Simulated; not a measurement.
# Mg2W2O8, a composed functional: a self-consistent calculation at fixed positions

Program: an electronic-structure code (development build), plane waves with its own PAW datasets. The cell is strained, with displaced atoms. It was generated, and needn't be a real material.

## Input

Lengths are in Å, energies in eV and positions fractional. Keys for the starting density, mixing and convergence are left out.

```yaml
crystal:
  lattice:
    - [4.861722, 0.08767, -0.028559]
    - [0.106096, 5.839368, -0.031436]
    - [-0.104228, -0.028688, 5.053227]
  atoms:
    - { symbol: Mg, position: [0.46021, 0.656429, 0.233757] }
    - { symbol: Mg, position: [0.513924, 0.347271, 0.738651] }
    - { symbol: W, position: [0.974525, 0.18307, 0.230234] }
    - { symbol: W, position: [0.982467, 0.84656, 0.755562] }
    - { symbol: O, position: [0.233213, 0.098799, 0.955302] }
    - { symbol: O, position: [0.739484, 0.100029, 0.5864] }
    - { symbol: O, position: [0.735832, 0.91903, 0.073215] }
    - { symbol: O, position: [0.183666, 0.881659, 0.444598] }
    - { symbol: O, position: [0.258057, 0.431028, 0.366052] }
    - { symbol: O, position: [0.733698, 0.368344, 0.089616] }
    - { symbol: O, position: [0.74476, 0.624636, 0.602982] }
    - { symbol: O, position: [0.272515, 0.625497, 0.89094] }
kpoints:
  mp_grid: { grid: [4, 3, 4], shift: [0.0, 0.5, 0.5] }
magnetization:
  spin_polarized: false
scf:
  occupations: { method: fermi_dirac, width: 0.0247 }
  lower_state_search: "off"
hamiltonian:
  pseudopotentials: { kind: paw }
  xc: { exchange: { slater: 0.12, pbe: 0.88 }, correlation: pbe }
basis:
  ecutwfc: 420
```

## Result

- Free energy: -29053.0373 eV per cell, -2421.0864 eV per atom (its zero depends on the PAW datasets)
- Energy extrapolated to zero smearing: -29053.0373 eV per cell
- Valence electrons: 96
- k-points at the start of the run: 24
- Spin: not polarised

Electrons near each atom are the smooth valence density's integral over a sphere (radii in Å: Mg 1.40, W 1.40, O 0.95). The spheres may overlap, only waves up to 11 Å⁻¹ are summed, and the values aren't ionic charges.

| Atom | Electrons |
|---|---|
| Mg 1 | 9.80 |
| Mg 2 | 9.46 |
| W 3 | 12.97 |
| W 4 | 12.88 |
| O 5 | 5.67 |
| O 6 | 5.69 |
| O 7 | 5.66 |
| O 8 | 5.72 |
| O 9 | 5.64 |
| O 10 | 5.85 |
| O 11 | 5.66 |
| O 12 | 5.69 |

Long-wave Fourier components of the smooth valence density, as its integral over the cell times exp(-iG·r), in electrons:

| h k l | d, Å | Re | Im |
|---|---|---|---|
| 0 1 0 | 5.836 | 2.33 | 0.61 |
| 0 0 1 | 5.052 | 3.02 | -0.06 |
| 1 0 0 | 4.858 | 4.12 | 1.80 |
| 0 1 -1 | 3.840 | 7.65 | -4.86 |
| 1 1 0 | 3.801 | 24.4 | 4.34 |
| 0 1 1 | 3.800 | -4.19 | -0.55 |
| 1 -1 0 | 3.669 | 14.3 | 3.74 |
| 1 0 -1 | 3.549 | 2.66 | 0.06 |
| 1 0 1 | 3.457 | -4.69 | -1.36 |
| 1 1 -1 | 3.078 | 20.3 | -2.79 |
| 1 1 1 | 2.998 | -20.0 | -4.79 |
| 1 -1 -1 | 2.988 | -25.0 | -0.17 |
| 1 -1 1 | 2.950 | 24.8 | 6.32 |
| 0 2 0 | 2.918 | -4.09 | 0.10 |

This state isn't known to be the ground state.
